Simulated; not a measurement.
# Mn2Rh2, PBE: a self-consistent calculation at fixed positions

Program: an electronic-structure code (development build), plane waves with its own PAW datasets. The cell is a known structure type with other elements put in, at an estimated volume. It was generated, and needn't be a real material.

## Input

Lengths are in Å, energies in eV and positions fractional. Keys for the starting density, mixing and convergence are left out.

```yaml
crystal:
  lattice:
    - [3.747715, 0.0, 0.0]
    - [0.0, 3.747715, 0.0]
    - [0.0, 0.0, 3.608695]
  atoms:
    - { symbol: Mn, position: [0.5, 0.5, 0.0], spin: 4.32, spin_axis: [0.0, 0.0, 1.0] }
    - { symbol: Rh, position: [0.0, 0.5, 0.5] }
    - { symbol: Rh, position: [0.5, 0.0, 0.5] }
    - { symbol: Mn, position: [0.0, 0.0, 0.0], spin: 4.32, spin_axis: [0.41708, 0.0, -0.90887] }
kpoints:
  mp_grid: { grid: [5, 5, 5], shift: [0.0, 0.0, 0.5] }
magnetization:
  noncollinear: true
  spin_orbit: false
scf:
  occupations: { method: fermi_dirac }
hamiltonian:
  pseudopotentials: { kind: paw }
  xc: pbe
basis:
  ecutwfc: 420
```

## Result

The moments were held by a constraint that the input above leaves out: spin_locking {"lock_directions": true}.

- Free energy: -20604.4259 eV per cell, -5151.1065 eV per atom (its zero depends on the PAW datasets)
- Energy extrapolated to zero smearing: -20604.3858 eV per cell
- Valence electrons: 64
- k-points at the start of the run: 18
- Spin: spinor wavefunctions
- Total spin moment of the cell: about (1.1, 0.0, 0.2) μB

Electrons near each atom are the smooth valence density's integral over a sphere (radii in Å: Mn 1.40, Rh 1.40). The spheres may overlap, only waves up to 11 Å⁻¹ are summed, and the values aren't ionic charges. The spin moments are the program's own, under a smooth weight round each atom that overlaps its neighbours', so an atom can show some of a neighbour's spin and they needn't add up to the total.

| Atom | Electrons | Spin moment (x, y, z), μB |
|---|---|---|
| Mn 1 | 14.81 | 0.01, 0.00, 2.63 |
| Rh 2 | 16.60 | -0.02, 0.00, -0.01 |
| Rh 3 | 16.60 | -0.02, 0.00, -0.01 |
| Mn 4 | 14.81 | 1.10, 0.00, -2.39 |

Long-wave Fourier components of the smooth valence density, as the integral over the cell of the density times exp(-iG·r), in electrons:

| h k l | d, Å | Re | Im |
|---|---|---|---|
| 0 0 1 | 3.609 | -1.50 | 0.00 |
| 1 1 0 | 2.650 | 0.04 | 0.00 |
| 1 -1 0 | 2.650 | 0.04 | 0.00 |
| 1 1 1 | 2.136 | 30.5 | 0.00 |
| 1 1 -1 | 2.136 | 30.5 | 0.00 |
| 1 -1 1 | 2.136 | 30.5 | 0.00 |
| 1 -1 -1 | 2.136 | 30.5 | 0.00 |
| 0 2 0 | 1.874 | 25.8 | 0.00 |
| 2 0 0 | 1.874 | 25.8 | 0.00 |
| 0 0 2 | 1.804 | 24.4 | 0.00 |
| 0 2 1 | 1.663 | 2.50 | 0.00 |
| 0 2 -1 | 1.663 | 2.50 | 0.00 |
| 2 0 1 | 1.663 | 2.50 | 0.00 |
| 2 0 -1 | 1.663 | 2.50 | 0.00 |
